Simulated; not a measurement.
# Mo4Si4, a composed functional: a self-consistent calculation at fixed positions

Program: an electronic-structure code (development build), plane waves with its own PAW datasets. The cell is a known structure type with other elements put in, at an estimated volume. It was generated, and needn't be a real material.

## Input

Lengths are in Å, energies in eV and positions fractional. Keys for the starting density, mixing and convergence are left out.

```yaml
crystal:
  lattice:
    - [0.0, 3.464731, 0.0]
    - [3.464731, 0.0, 0.0]
    - [1.732366, 1.732366, -9.468033]
  atoms:
    - { symbol: Mo, position: [0.197, 0.197, 0.606] }
    - { symbol: Mo, position: [0.947, 0.447, 0.106] }
    - { symbol: Mo, position: [0.553, 0.053, 0.894] }
    - { symbol: Mo, position: [0.803, 0.803, 0.394] }
    - { symbol: Si, position: [0.352, 0.352, 0.296] }
    - { symbol: Si, position: [0.102, 0.602, 0.796] }
    - { symbol: Si, position: [0.398, 0.898, 0.204] }
    - { symbol: Si, position: [0.648, 0.648, 0.704] }
kpoints:
  mp_grid: { grid: [5, 5, 2], shift: [0.5, 0.5, 0.5] }
magnetization:
  spin_polarized: false
scf:
  occupations: { method: fermi_dirac, width: 0.0106 }
  lower_state_search: "off"
hamiltonian:
  pseudopotentials: { kind: paw }
  xc: { exchange: r2scan, correlation: pbe }
basis:
  ecutwfc: 500
```

## Result

- Free energy: -22418.8793 eV per cell, -2802.3599 eV per atom (its zero depends on the PAW datasets)
- Energy extrapolated to zero smearing: -22418.8782 eV per cell
- Valence electrons: 72
- k-points at the start of the run: 15
- Spin: not polarised

Electrons near each atom are the smooth valence density's integral over a sphere (radii in Å: Mo 1.40, Si 1.40). The spheres may overlap, only waves up to 11 Å⁻¹ are summed, and the values aren't ionic charges.

| Atom | Electrons |
|---|---|
| Mo 1 | 12.74 |
| Mo 2 | 12.74 |
| Mo 3 | 12.74 |
| Mo 4 | 12.74 |
| Si 5 | 4.80 |
| Si 6 | 4.80 |
| Si 7 | 4.80 |
| Si 8 | 4.80 |

Long-wave Fourier components of the smooth valence density, as its integral over the cell times exp(-iG·r), in electrons:

| h k l | d, Å | Re | Im |
|---|---|---|---|
| 0 0 2 | 4.734 | 1.94 | 0.00 |
| 0 1 0 | 3.408 | 3.88 | -3.88 |
| 0 1 1 | 3.408 | 3.88 | 3.88 |
| 1 0 0 | 3.408 | 3.88 | 3.88 |
| 1 0 1 | 3.408 | 3.88 | -3.88 |
| 0 1 2 | 3.037 | -11.0 | 11.0 |
| 0 1 -1 | 3.037 | -11.0 | -11.0 |
| 1 0 2 | 3.037 | -11.0 | -11.0 |
| 1 0 -1 | 3.037 | -11.0 | 11.0 |
| 0 1 3 | 2.556 | 12.9 | 12.9 |
| 1 0 3 | 2.556 | 12.9 | -12.9 |
| 0 1 -2 | 2.556 | 12.9 | -12.9 |
| 1 0 -2 | 2.556 | 12.9 | 12.9 |
| 1 1 0 | 2.372 | -18.4 | 0.00 |

This state isn't known to be the ground state.
